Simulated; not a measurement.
# CuCrS2, PBE: a self-consistent calculation at fixed positions

Program: an electronic-structure code (development build), plane waves with its own PAW datasets. The cell is strained, with displaced atoms. It was generated, and needn't be a real material.

## Input

Lengths are in Å, energies in eV and positions fractional. Keys for the starting density, mixing and convergence are left out.

```yaml
crystal:
  lattice:
    - [1.803968, 3.08431, 0.03494]
    - [-1.732106, 3.04282, 0.037417]
    - [-0.02838, -1.967731, 6.234006]
  atoms:
    - { symbol: Cu, position: [0.179582, 0.110209, 0.453397], spin: 1, spin_axis: [1.0, 0.0, 0.0] }
    - { symbol: Cr, position: [0.033484, 0.933567, 0.962996], spin: 3, spin_axis: [1.0, 0.0, 0.0] }
    - { symbol: S, position: [0.228289, 0.318947, 0.772668] }
    - { symbol: S, position: [0.688353, 0.757879, 0.195977] }
kpoints:
  mp_grid: { grid: [6, 6, 3], shift: [0.5, 0.0, 0.5] }
magnetization:
  noncollinear: true
  spin_orbit: false
  spin_spiral: { q: [0.0, 0.0, 0.0] }
scf:
  occupations: { method: cold, width: 0.0545 }
hamiltonian:
  pseudopotentials: { kind: paw }
  xc: pbe
basis:
  ecutwfc: 420
```

## Result

- Free energy: -11808.1681 eV per cell, -2952.0420 eV per atom (its zero depends on the PAW datasets)
- Energy extrapolated to zero smearing: -11808.1682 eV per cell
- Valence electrons: 45
- k-points at the start of the run: 54
- Spin: spinor wavefunctions

Electrons near each atom are the smooth valence density's integral over a sphere (radii in Å: Cu 1.40, Cr 1.40, S 1.32). The spheres may overlap, only waves up to 11 Å⁻¹ are summed, and the values aren't ionic charges. The spin moments are the program's own, under a smooth weight round each atom that overlaps its neighbours', so an atom can show some of a neighbour's spin and they needn't add up to the total. Each is in the spiral's frame at its atom.

| Atom | Electrons | Spin moment (x, y, z), μB |
|---|---|---|
| Cu 1 | 18.62 | 0.01, 0.00, 0.00 |
| Cr 2 | 13.56 | 2.56, 0.00, 0.00 |
| S 3 | 5.79 | 0.09, 0.00, 0.00 |
| S 4 | 5.40 | 0.06, 0.00, 0.00 |

Long-wave Fourier components of the smooth valence density, as the integral over the cell of the density times exp(-iG·r), in electrons:

| h k l | d, Å | Re | Im |
|---|---|---|---|
| 0 0 1 | 6.257 | -2.39 | -1.97 |
| 0 0 2 | 3.128 | 16.1 | 11.5 |
| 1 0 0 | 3.057 | 14.8 | -15.4 |
| 1 1 -1 | 3.011 | 17.3 | 12.2 |
| 0 1 0 | 2.999 | 18.7 | -5.26 |
| 1 1 0 | 2.932 | 0.63 | -12.1 |
| 1 0 -1 | 2.929 | 1.19 | 9.39 |
| 0 1 -1 | 2.873 | -3.52 | 15.2 |
| 1 0 1 | 2.595 | 2.78 | 11.5 |
| 0 1 1 | 2.562 | -2.39 | 9.86 |
| 1 1 -2 | 2.537 | 1.71 | -11.7 |
| 1 1 1 | 2.401 | 4.95 | 16.1 |
| 1 0 -2 | 2.375 | 3.17 | -17.7 |
| 0 1 -2 | 2.343 | 10.7 | -12.1 |

This state isn't known to be the ground state.
